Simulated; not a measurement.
# Ho4N4, r2SCAN: a self-consistent calculation at fixed positions

Program: an electronic-structure code (development build), plane waves with its own PAW datasets. The cell is strained, with displaced atoms. It was generated, and needn't be a real material.

## Input

Lengths are in Å, energies in eV and positions fractional. Keys for the starting density, mixing and convergence are left out.

```yaml
crystal:
  lattice:
    - [-2.701664, 4.994507, 2.34741]
    - [2.637526, -2.501056, 4.638286]
    - [2.453613, 2.362011, 0.022434]
  atoms:
    - { symbol: Ho, position: [0.022336, 0.01365, 0.029878] }
    - { symbol: Ho, position: [0.989231, 0.497242, 0.51175] }
    - { symbol: Ho, position: [0.535605, 0.769262, 0.632482] }
    - { symbol: Ho, position: [0.487136, 0.235397, 0.273992] }
    - { symbol: "N", position: [0.248002, 0.379471, 0.842366] }
    - { symbol: "N", position: [0.261242, 0.866659, 0.355451] }
    - { symbol: "N", position: [0.752343, 0.111886, 0.597067] }
    - { symbol: "N", position: [0.76927, 0.628523, 0.155508] }
kpoints:
  mp_grid: { grid: [3, 3, 6], shift: [0.0, 0.5, 0.5] }
magnetization:
  spin_polarized: false
scf:
  occupations: { method: fermi_dirac }
  lower_state_search: standard
hamiltonian:
  pseudopotentials: { kind: paw }
  xc: r2scan
basis:
  ecutwfc: 500
```

## Result

- Free energy: -46862.7507 eV per cell, -5857.8438 eV per atom (its zero depends on the PAW datasets)
- Energy extrapolated to zero smearing: -46862.1283 eV per cell
- Valence electrons: 104
- k-points at the start of the run: 27
- Spin: not polarised

Electrons near each atom are the smooth valence density's integral over a sphere (radii in Å: Ho 1.40, N 1.02). The spheres may overlap, only waves up to 11 Å⁻¹ are summed, and the values aren't ionic charges.

| Atom | Electrons |
|---|---|
| Ho 1 | 19.12 |
| Ho 2 | 19.07 |
| Ho 3 | 19.23 |
| Ho 4 | 19.07 |
| N 5 | 4.84 |
| N 6 | 4.89 |
| N 7 | 4.92 |
| N 8 | 4.89 |

Long-wave Fourier components of the smooth valence density, as its integral over the cell times exp(-iG·r), in electrons:

| h k l | d, Å | Re | Im |
|---|---|---|---|
| 1 0 0 | 5.749 | 0.66 | 1.21 |
| 0 1 0 | 5.691 | 3.85 | -1.28 |
| 1 -1 0 | 4.694 | 1.05 | -1.34 |
| 1 1 0 | 3.606 | -8.65 | -3.42 |
| 0 0 1 | 3.282 | -13.3 | -6.01 |
| 1 0 1 | 3.245 | 8.84 | -3.57 |
| 0 1 1 | 2.974 | 3.09 | -11.5 |
| 2 -1 0 | 2.882 | -4.46 | -3.16 |
| 1 -1 1 | 2.878 | 0.75 | -9.13 |
| 2 0 0 | 2.875 | 36.9 | -4.11 |
| 1 -2 0 | 2.860 | 38.7 | 0.97 |
| 0 2 0 | 2.845 | 0.65 | -1.03 |
| 1 1 1 | 2.764 | 36.2 | -0.50 |
| 0 1 -1 | 2.728 | 32.9 | -3.37 |

This state isn't known to be the ground state.
